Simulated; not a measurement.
# Pr4H4Mg2, PBE: a self-consistent calculation at fixed positions

Program: an electronic-structure code (development build), plane waves with its own PAW datasets. The cell is disordered. It was generated, and needn't be a real material.

## Input

Lengths are in Å, energies in eV and positions fractional. Keys for the starting density, mixing and convergence are left out.

```yaml
crystal:
  lattice:
    - [5.194109, -1.048321, 0.716508]
    - [0.020568, 5.779315, 0.217288]
    - [-1.136522, 0.435914, 6.562243]
  atoms:
    - { symbol: Pr, position: [0.477695, 0.347117, 0.651059] }
    - { symbol: Pr, position: [0.01375, 0.482758, 0.31276] }
    - { symbol: Pr, position: [0.233608, 0.055622, 0.091599] }
    - { symbol: Pr, position: [0.825022, 0.903407, 0.697094] }
    - { symbol: H, position: [0.12273, 0.061838, 0.438383] }
    - { symbol: H, position: [0.939211, 0.880462, 0.347473] }
    - { symbol: H, position: [0.221154, 0.77307, 0.789229] }
    - { symbol: H, position: [0.826103, 0.07113, 0.353801] }
    - { symbol: Mg, position: [0.009128, 0.447161, 0.84914] }
    - { symbol: Mg, position: [0.568304, 0.737957, 0.305661] }
kpoints:
  mp_grid: { grid: [4, 3, 3], shift: [0.5, 0.5, 0.0] }
magnetization:
  spin_polarized: false
scf:
  occupations: { method: fermi_dirac }
  lower_state_search: "off"
hamiltonian:
  pseudopotentials: { kind: paw }
  xc: pbe
basis:
  ecutwfc: 420
```

## Result

- Free energy: -31644.6033 eV per cell, -3164.4603 eV per atom (its zero depends on the PAW datasets)
- Energy extrapolated to zero smearing: -31643.7425 eV per cell
- Valence electrons: 76
- k-points at the start of the run: 18
- Spin: not polarised

Electrons near each atom are the smooth valence density's integral over a sphere (radii in Å: Pr 1.40, H 0.66, Mg 1.40). The spheres may overlap, only waves up to 11 Å⁻¹ are summed, and the values aren't ionic charges.

| Atom | Electrons |
|---|---|
| Pr 1 | 10.52 |
| Pr 2 | 10.50 |
| Pr 3 | 10.49 |
| Pr 4 | 10.49 |
| H 5 | 0.61 |
| H 6 | 0.65 |
| H 7 | 0.60 |
| H 8 | 0.61 |
| Mg 9 | 9.13 |
| Mg 10 | 9.11 |

Long-wave Fourier components of the smooth valence density, as its integral over the cell times exp(-iG·r), in electrons:

| h k l | d, Å | Re | Im |
|---|---|---|---|
| 0 0 1 | 6.637 | -4.41 | 1.01 |
| 0 1 0 | 5.655 | -4.76 | -0.25 |
| 1 0 0 | 5.250 | 8.28 | -0.41 |
| 0 1 1 | 4.521 | 12.7 | -4.54 |
| 1 -1 0 | 4.258 | 5.60 | 2.24 |
| 1 0 -1 | 4.175 | 13.1 | -11.6 |
| 0 1 -1 | 4.117 | -3.61 | -2.49 |
| 1 0 1 | 4.063 | 1.30 | -7.83 |
| 1 -1 -1 | 3.748 | -9.76 | -8.69 |
| 1 1 0 | 3.537 | -14.2 | -2.75 |
| 1 -1 1 | 3.440 | -2.83 | -1.33 |
| 0 0 2 | 3.318 | -17.4 | 2.84 |
| 1 1 1 | 3.175 | -21.4 | -4.34 |
| 1 1 -1 | 3.071 | 12.8 | -12.3 |

This state isn't known to be the ground state.
